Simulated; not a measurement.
# Bi4La2Au2, r2SCANh: a self-consistent calculation at fixed positions

Program: an electronic-structure code (development build), plane waves with its own PAW datasets. The cell is strained, with displaced atoms. It was generated, and needn't be a real material.

## Input

Lengths are in Å, energies in eV and positions fractional. Keys for the starting density, mixing and convergence are left out.

```yaml
crystal:
  lattice:
    - [4.564232, 0.070027, -0.011256]
    - [0.070027, 4.505353, -0.035655]
    - [-0.024192, -0.076632, 9.501791]
  atoms:
    - { symbol: Bi, position: [0.264306, 0.223091, 0.815193] }
    - { symbol: Bi, position: [0.760475, 0.7746, 0.167983] }
    - { symbol: La, position: [0.730161, 0.783807, 0.75288] }
    - { symbol: La, position: [0.268942, 0.222952, 0.230182] }
    - { symbol: Bi, position: [0.736186, 0.239932, 0.519693] }
    - { symbol: Bi, position: [0.247834, 0.739763, 0.476643] }
    - { symbol: Au, position: [0.726869, 0.273536, 0.003655] }
    - { symbol: Au, position: [0.222835, 0.758107, 0.010736] }
kpoints:
  mp_grid: { grid: [3, 3, 1], shift: [0, 0, 0] }
magnetization:
  spin_polarized: false
scf:
  occupations: { method: fermi_dirac }
hamiltonian:
  pseudopotentials: { kind: paw }
  xc: r2scanh
basis:
  ecutwfc: 500
```

## Result

The hybrid ran on the mesh above. Its free energy and density were then corrected to a 4×4×2 mesh, by adding the change that an r2SCAN run showed between the two meshes.

- Free energy: -88497.7338 eV per cell, -11062.2167 eV per atom (its zero depends on the PAW datasets)
- Valence electrons: 120
- k-points at the start of the run: 5
- Spin: not polarised

Electrons near each atom are the smooth valence density's integral over a sphere (radii in Å: Bi 1.40, La 1.40, Au 1.40). The spheres may overlap, only waves up to 11 Å⁻¹ are summed, and the values aren't ionic charges.

| Atom | Electrons |
|---|---|
| Bi 1 | 13.08 |
| Bi 2 | 13.17 |
| La 3 | 8.32 |
| La 4 | 8.32 |
| Bi 5 | 12.98 |
| Bi 6 | 12.96 |
| Au 7 | 18.09 |
| Au 8 | 18.11 |

Long-wave Fourier components of the smooth valence density, as its integral over the cell times exp(-iG·r), in electrons:

| h k l | d, Å | Re | Im |
|---|---|---|---|
| 0 0 1 | 9.501 | 22.2 | -1.21 |
| 0 0 2 | 4.750 | 25.3 | -5.22 |
| 1 0 0 | 4.563 | -2.37 | 0.02 |
| 0 1 0 | 4.503 | 4.67 | 0.10 |
| 1 0 -1 | 4.120 | -2.04 | 2.14 |
| 1 0 1 | 4.106 | 3.99 | -1.32 |
| 0 1 -1 | 4.095 | -9.61 | -0.20 |
| 0 1 1 | 4.045 | 10.1 | 1.11 |
| 1 0 -2 | 3.298 | -14.9 | 2.47 |
| 0 1 -2 | 3.294 | -13.5 | 1.80 |
| 1 0 2 | 3.283 | 17.0 | 0.62 |
| 1 1 0 | 3.256 | 16.2 | 4.82 |
| 0 1 2 | 3.243 | 4.12 | 0.66 |
| 0 0 3 | 3.167 | -9.12 | -6.81 |

This state isn't known to be the ground state.
